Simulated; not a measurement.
# YC3, r2SCAN: a self-consistent calculation at fixed positions

Program: an electronic-structure code (development build), plane waves with its own PAW datasets. The cell is a known structure type with other elements put in, at an estimated volume. It was generated, and needn't be a real material.

## Input

Lengths are in Å, energies in eV and positions fractional. Keys for the starting density, mixing and convergence are left out.

```yaml
crystal:
  lattice:
    - [3.603269, 0.0, 0.0]
    - [0.0, 3.603269, 0.0]
    - [0.0, 0.0, 3.603269]
  atoms:
    - { symbol: "Y", position: [0.0, 0.0, 0.0] }
    - { symbol: C, position: [0.0, 0.5, 0.5] }
    - { symbol: C, position: [0.5, 0.0, 0.5] }
    - { symbol: C, position: [0.5, 0.5, 0.0] }
kpoints:
  mp_grid: { grid: [5, 5, 5], shift: [0.0, 0.0, 0.0] }
magnetization:
  spin_polarized: false
scf:
  occupations: { method: fermi_dirac, width: 0.0404 }
  lower_state_search: "off"
hamiltonian:
  pseudopotentials: { kind: paw }
  xc: r2scan
basis:
  ecutwfc: 500
```

## Result

- Free energy: -4606.1763 eV per cell, -1151.5441 eV per atom (its zero depends on the PAW datasets)
- Energy extrapolated to zero smearing: -4606.1713 eV per cell
- Valence electrons: 23
- k-points at the start of the run: 10
- Spin: not polarised

Electrons near each atom are the smooth valence density's integral over a sphere (radii in Å: Y 1.40, C 1.06). The spheres may overlap, only waves up to 11 Å⁻¹ are summed, and the values aren't ionic charges.

| Atom | Electrons |
|---|---|
| Y 1 | 9.15 |
| C 2 | 3.27 |
| C 3 | 3.27 |
| C 4 | 3.27 |

Long-wave Fourier components of the smooth valence density, as its integral over the cell times exp(-iG·r), in electrons:

| h k l | d, Å | Re | Im |
|---|---|---|---|
| 0 0 1 | 3.603 | 3.75 | 0.00 |
| 0 1 0 | 3.603 | 3.75 | 0.00 |
| 1 0 0 | 3.603 | 3.75 | 0.00 |
| 0 1 1 | 2.548 | 2.43 | 0.00 |
| 0 1 -1 | 2.548 | 2.43 | 0.00 |
| 1 0 1 | 2.548 | 2.43 | 0.00 |
| 1 0 -1 | 2.548 | 2.43 | 0.00 |
| 1 1 0 | 2.548 | 2.43 | 0.00 |
| 1 -1 0 | 2.548 | 2.43 | 0.00 |
| 1 1 1 | 2.080 | 6.63 | 0.00 |
| 1 1 -1 | 2.080 | 6.63 | 0.00 |
| 1 -1 1 | 2.080 | 6.63 | 0.00 |
| 1 -1 -1 | 2.080 | 6.63 | 0.00 |
| 0 0 2 | 1.802 | 4.57 | 0.00 |

This state isn't known to be the ground state.
